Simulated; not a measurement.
# TlS2Cr, r2SCAN: a self-consistent calculation at fixed positions

Program: an electronic-structure code (development build), plane waves with its own PAW datasets. The cell is strained, with displaced atoms. It was generated, and needn't be a real material.

## Input

Lengths are in Å, energies in eV and positions fractional. Keys for the starting density, mixing and convergence are left out.

```yaml
crystal:
  lattice:
    - [3.610248, 0.031818, 0.028817]
    - [-1.777569, 3.046673, -0.003038]
    - [-1.736426, 1.032064, 7.401792]
  atoms:
    - { symbol: Tl, position: [0.180913, 0.825664, 0.506278] }
    - { symbol: S, position: [0.385714, 0.604081, 0.173019] }
    - { symbol: Cr, position: [0.029794, 0.973888, 0.008398] }
    - { symbol: S, position: [0.600328, 0.385751, 0.83004] }
kpoints:
  mp_grid: { grid: [6, 6, 3], shift: [0.5, 0.5, 0.0] }
magnetization:
  spin_polarized: true
scf:
  occupations: { method: fermi_dirac }
hamiltonian:
  pseudopotentials: { kind: paw }
  xc: r2scan
basis:
  ecutwfc: 500
```

## Result

- Free energy: -16656.1329 eV per cell, -4164.0332 eV per atom (its zero depends on the PAW datasets)
- Energy extrapolated to zero smearing: -16656.1286 eV per cell
- Valence electrons: 39
- k-points at the start of the run: 54
- Spin: collinear
- Total spin moment of the cell: about 3.0 μB

Electrons near each atom are the smooth valence density's integral over a sphere (radii in Å: Tl 1.40, S 1.32, Cr 1.40). The spheres may overlap, only waves up to 11 Å⁻¹ are summed, and the values aren't ionic charges. The spin moments are the program's own, from other spheres that don't overlap.

| Atom | Electrons | Spin moment, μB |
|---|---|---|
| Tl 1 | 11.18 | 0.01 |
| S 2 | 5.46 | -0.06 |
| Cr 3 | 13.38 | 2.68 |
| S 4 | 5.42 | -0.05 |

Long-wave Fourier components of the smooth valence density, as the integral over the cell of the density times exp(-iG·r), in electrons:

| h k l | d, Å | Re | Im |
|---|---|---|---|
| 0 0 1 | 7.412 | 6.46 | -0.27 |
| 0 0 2 | 3.706 | 14.8 | -1.67 |
| 1 0 0 | 3.111 | 7.98 | -8.52 |
| 1 -1 -1 | 3.052 | 8.92 | 2.87 |
| 0 1 0 | 3.031 | 8.27 | 7.65 |
| 1 0 -1 | 3.003 | 7.06 | 4.99 |
| 1 -1 0 | 2.981 | 5.61 | -8.63 |
| 0 1 1 | 2.958 | 6.83 | -4.91 |
| 1 0 1 | 2.751 | 1.97 | 3.55 |
| 1 -1 -2 | 2.687 | 1.05 | -7.40 |
| 0 1 -1 | 2.674 | 1.95 | -3.82 |
| 1 -1 1 | 2.547 | 14.9 | 1.11 |
| 1 0 -2 | 2.541 | 14.6 | -5.44 |
| 0 1 2 | 2.530 | 14.7 | 5.36 |

This state isn't known to be the ground state.
